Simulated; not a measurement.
# Ca4C6Li2H2, PBE: a self-consistent calculation at fixed positions

Program: an electronic-structure code (development build), plane waves with its own PAW datasets. The cell is strained, with displaced atoms. It was generated, and needn't be a real material.

## Input

Lengths are in Å, energies in eV and positions fractional. Keys for the starting density, mixing and convergence are left out.

```yaml
crystal:
  lattice:
    - [6.625453, -0.069676, -0.008221]
    - [-0.069676, 6.717676, -0.013473]
    - [-0.00452, -0.007408, 3.704644]
  atoms:
    - { symbol: Ca, position: [0.180176, 0.694547, 0.512762] }
    - { symbol: Ca, position: [0.321447, 0.185378, 0.489582] }
    - { symbol: Ca, position: [0.813121, 0.314263, 0.515302] }
    - { symbol: Ca, position: [0.692753, 0.81897, 0.521234] }
    - { symbol: C, position: [0.640124, 0.136457, 0.002697] }
    - { symbol: C, position: [0.859686, 0.64906, 0.005558] }
    - { symbol: C, position: [0.351447, 0.85514, 0.98935] }
    - { symbol: C, position: [0.1391, 0.363428, 0.996299] }
    - { symbol: C, position: [0.982698, 0.498171, 0.000181] }
    - { symbol: C, position: [0.506756, 0.004218, 0.010693] }
    - { symbol: Li, position: [0.005415, 0.000581, 0.019978] }
    - { symbol: Li, position: [0.50183, 0.503877, 0.008006] }
    - { symbol: H, position: [0.999595, 0.007341, 0.475405] }
    - { symbol: H, position: [0.514997, 0.499159, 0.491586] }
kpoints:
  mp_grid: { grid: [3, 3, 5], shift: [0.0, 0.0, 0.0] }
magnetization:
  spin_polarized: false
scf:
  occupations: { method: fermi_dirac }
  lower_state_search: "off"
hamiltonian:
  pseudopotentials: { kind: paw }
  xc: pbe
basis:
  ecutwfc: 420
```

## Result

- Free energy: -9216.9011 eV per cell, -658.3501 eV per atom (its zero depends on the PAW datasets)
- Energy extrapolated to zero smearing: -9216.9009 eV per cell
- Valence electrons: 72
- k-points at the start of the run: 23
- Spin: not polarised

Electrons near each atom are the smooth valence density's integral over a sphere (radii in Å: Ca 1.40, C 1.06, Li 1.40, H 0.66). The spheres may overlap, only waves up to 11 Å⁻¹ are summed, and the values aren't ionic charges.

| Atom | Electrons |
|---|---|
| Ca 1 | 8.65 |
| Ca 2 | 8.61 |
| Ca 3 | 8.66 |
| Ca 4 | 8.65 |
| C 5 | 4.39 |
| C 6 | 4.21 |
| C 7 | 4.00 |
| C 8 | 4.02 |
| C 9 | 4.63 |
| C 10 | 4.75 |
| Li 11 | 2.96 |
| Li 12 | 2.89 |
| H 13 | 0.68 |
| H 14 | 0.67 |

Long-wave Fourier components of the smooth valence density, as its integral over the cell times exp(-iG·r), in electrons:

| h k l | d, Å | Re | Im |
|---|---|---|---|
| 0 1 0 | 6.716 | 0.76 | 0.28 |
| 1 0 0 | 6.624 | 0.39 | 0.87 |
| 1 -1 0 | 4.766 | -9.97 | -1.31 |
| 1 1 0 | 4.668 | -9.37 | 0.60 |
| 0 0 1 | 3.705 | -6.41 | 0.99 |
| 0 2 0 | 3.358 | -9.07 | 0.51 |
| 2 0 0 | 3.312 | -8.61 | 0.29 |
| 0 1 -1 | 3.249 | 0.68 | 0.69 |
| 0 1 1 | 3.238 | -1.48 | -0.34 |
| 1 0 -1 | 3.237 | 0.83 | -0.20 |
| 1 0 1 | 3.230 | -0.95 | 0.09 |
| 1 -2 0 | 3.021 | 6.79 | -0.01 |
| 2 -1 0 | 2.995 | -8.23 | 0.20 |
| 1 2 0 | 2.970 | -7.73 | 1.36 |

This state isn't known to be the ground state.
